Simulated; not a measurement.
# Cu2Tb2Si2, a composed functional: a self-consistent calculation at fixed positions

Program: an electronic-structure code (development build), plane waves with its own PAW datasets. The cell is a known structure type with other elements put in, at an estimated volume. It was generated, and needn't be a real material.

## Input

Lengths are in Å, energies in eV and positions fractional. Keys for the starting density, mixing and convergence are left out.

```yaml
crystal:
  lattice:
    - [4.099026, 0.0, 0.0]
    - [-2.049513, 3.549863, 0.0]
    - [0.0, 0.0, 7.361838]
  atoms:
    - { symbol: Cu, position: [0.3333, 0.6667, 0.25] }
    - { symbol: Cu, position: [0.6666, 0.3333, 0.75] }
    - { symbol: Tb, position: [0.0, 0.0, 0.0] }
    - { symbol: Tb, position: [0.0, 0.0, 0.5] }
    - { symbol: Si, position: [0.3333, 0.6667, 0.75] }
    - { symbol: Si, position: [0.6666, 0.3333, 0.25] }
kpoints:
  mp_grid: { grid: [3, 3, 1], shift: [0, 0, 0] }
magnetization:
  spin_polarized: false
scf:
  occupations: { method: fermi_dirac }
hamiltonian:
  pseudopotentials: { kind: paw }
  xc:
    exchange: pbe
    correlation: pbe
    exx: { coeff: 0.247, omega: 0.27 }
basis:
  ecutwfc: 420
```

## Result

The hybrid ran on the mesh above. Its free energy and density were then corrected to a 5×5×3 mesh, by adding the change that a PBE run showed between the two meshes.

- Free energy: -34401.7955 eV per cell, -5733.6326 eV per atom (its zero depends on the PAW datasets)
- Valence electrons: 84
- k-points at the start of the run: 4
- Spin: not polarised

Electrons near each atom are the smooth valence density's integral over a sphere (radii in Å: Cu 1.40, Tb 1.40, Si 1.40). The spheres may overlap, only waves up to 11 Å⁻¹ are summed, and the values aren't ionic charges.

| Atom | Electrons |
|---|---|
| Cu 1 | 18.89 |
| Cu 2 | 18.89 |
| Tb 3 | 16.74 |
| Tb 4 | 16.74 |
| Si 5 | 3.56 |
| Si 6 | 3.56 |

Long-wave Fourier components of the smooth valence density, as its integral over the cell times exp(-iG·r), in electrons:

| h k l | d, Å | Re | Im |
|---|---|---|---|
| 0 0 2 | 3.681 | -8.77 | 0.00 |
| 0 1 0 | 3.550 | 8.56 | 0.00 |
| 1 0 0 | 3.550 | 8.56 | -0.01 |
| 1 -1 0 | 3.550 | 8.56 | -0.01 |
| 0 1 1 | 3.197 | 23.7 | 0.00 |
| 0 1 -1 | 3.197 | -23.7 | 0.00 |
| 1 0 1 | 3.197 | -23.7 | -0.01 |
| 1 0 -1 | 3.197 | 23.7 | 0.01 |
| 1 -1 1 | 3.197 | 23.7 | 0.01 |
| 1 -1 -1 | 3.197 | -23.7 | -0.01 |
| 0 1 2 | 2.555 | 34.0 | 0.00 |
| 0 1 -2 | 2.555 | 34.0 | 0.00 |
| 1 0 2 | 2.555 | 34.0 | 0.00 |
| 1 0 -2 | 2.555 | 34.0 | 0.00 |

A later search on this cell and these settings reached a lower state, so the state above isn't the ground state.
